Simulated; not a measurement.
# Sr2Au2Bi2Rb2CaH4, a composed functional: a self-consistent calculation at fixed positions

Program: an electronic-structure code (development build), plane waves with its own PAW datasets. The cell is a stack of two films. It was generated, and needn't be a real material.

## Input

Lengths are in Å, energies in eV and positions fractional. Keys for the starting density, mixing and convergence are left out.

```yaml
crystal:
  lattice:
    - [4.712917, -0.00519, 0.015991]
    - [2.366157, -8.748969, -0.032682]
    - [0.030918, 0.042081, 9.089319]
  atoms:
    - { symbol: Sr, position: [0.561522, 0.499588, 0.150161] }
    - { symbol: Sr, position: [0.82785, 0.968195, 0.065658] }
    - { symbol: Au, position: [0.383011, 0.820395, 0.357927] }
    - { symbol: Au, position: [0.171896, 0.231175, 0.125893] }
    - { symbol: Bi, position: [0.764187, 0.07328, 0.398924] }
    - { symbol: Bi, position: [0.029381, 0.554784, 0.309561] }
    - { symbol: Rb, position: [0.983342, 0.587008, 0.570125] }
    - { symbol: Rb, position: [0.289399, 0.025154, 0.711579] }
    - { symbol: Ca, position: [0.587174, 0.38881, 0.839684] }
    - { symbol: H, position: [0.710779, 0.133617, 0.911629] }
    - { symbol: H, position: [0.441799, 0.661187, 0.785627] }
    - { symbol: H, position: [0.603935, 0.317355, 0.648088] }
    - { symbol: H, position: [0.131966, 0.369897, 0.862287] }
kpoints:
  mp_grid: { grid: [4, 2, 2], shift: [0.5, 0.0, 0.5] }
magnetization:
  spin_polarized: false
scf:
  occupations: { method: fermi_dirac }
  lower_state_search: "off"
hamiltonian:
  pseudopotentials: { kind: paw }
  xc:
    exchange: { pbe: { weight: 1.0, kappa: 0.567, mu: 0.1209 } }
    correlation: lda
basis:
  ecutwfc: 420
```

## Result

- Free energy: -66199.9010 eV per cell, -5092.3001 eV per atom (its zero depends on the PAW datasets)
- Energy extrapolated to zero smearing: -66199.8328 eV per cell
- Valence electrons: 120
- k-points at the start of the run: 8
- Spin: not polarised

Electrons near each atom are the smooth valence density's integral over a sphere (radii in Å: Sr 1.40, Au 1.40, Bi 1.40, Rb 1.40, Ca 1.40, H 0.66). The spheres may overlap, only waves up to 11 Å⁻¹ are summed, and the values aren't ionic charges.

| Atom | Electrons |
|---|---|
| Sr 1 | 8.22 |
| Sr 2 | 8.07 |
| Au 3 | 17.69 |
| Au 4 | 17.75 |
| Bi 5 | 12.76 |
| Bi 6 | 13.22 |
| Rb 7 | 7.71 |
| Rb 8 | 7.45 |
| Ca 9 | 8.56 |
| H 10 | 0.68 |
| H 11 | 0.59 |
| H 12 | 0.66 |
| H 13 | 0.62 |

Long-wave Fourier components of the smooth valence density, as its integral over the cell times exp(-iG·r), in electrons:

| h k l | d, Å | Re | Im |
|---|---|---|---|
| 0 0 1 | 9.089 | -4.77 | -36.7 |
| 0 1 0 | 8.746 | 2.00 | -6.00 |
| 0 1 -1 | 6.332 | -11.1 | -22.0 |
| 0 1 1 | 6.273 | 1.42 | -25.1 |
| 1 1 0 | 4.553 | -3.32 | -5.55 |
| 1 0 0 | 4.548 | 1.84 | -7.33 |
| 0 0 2 | 4.544 | -11.8 | 6.84 |
| 0 2 0 | 4.373 | 11.8 | -5.34 |
| 1 0 1 | 4.082 | -7.21 | -9.79 |
| 1 1 1 | 4.078 | -2.12 | 5.40 |
| 1 1 -1 | 4.064 | 4.31 | -9.60 |
| 1 0 -1 | 4.053 | 5.49 | 6.67 |
| 0 1 -2 | 4.048 | 28.2 | -6.25 |
| 0 1 2 | 4.017 | -8.51 | 2.28 |

This state isn't known to be the ground state.
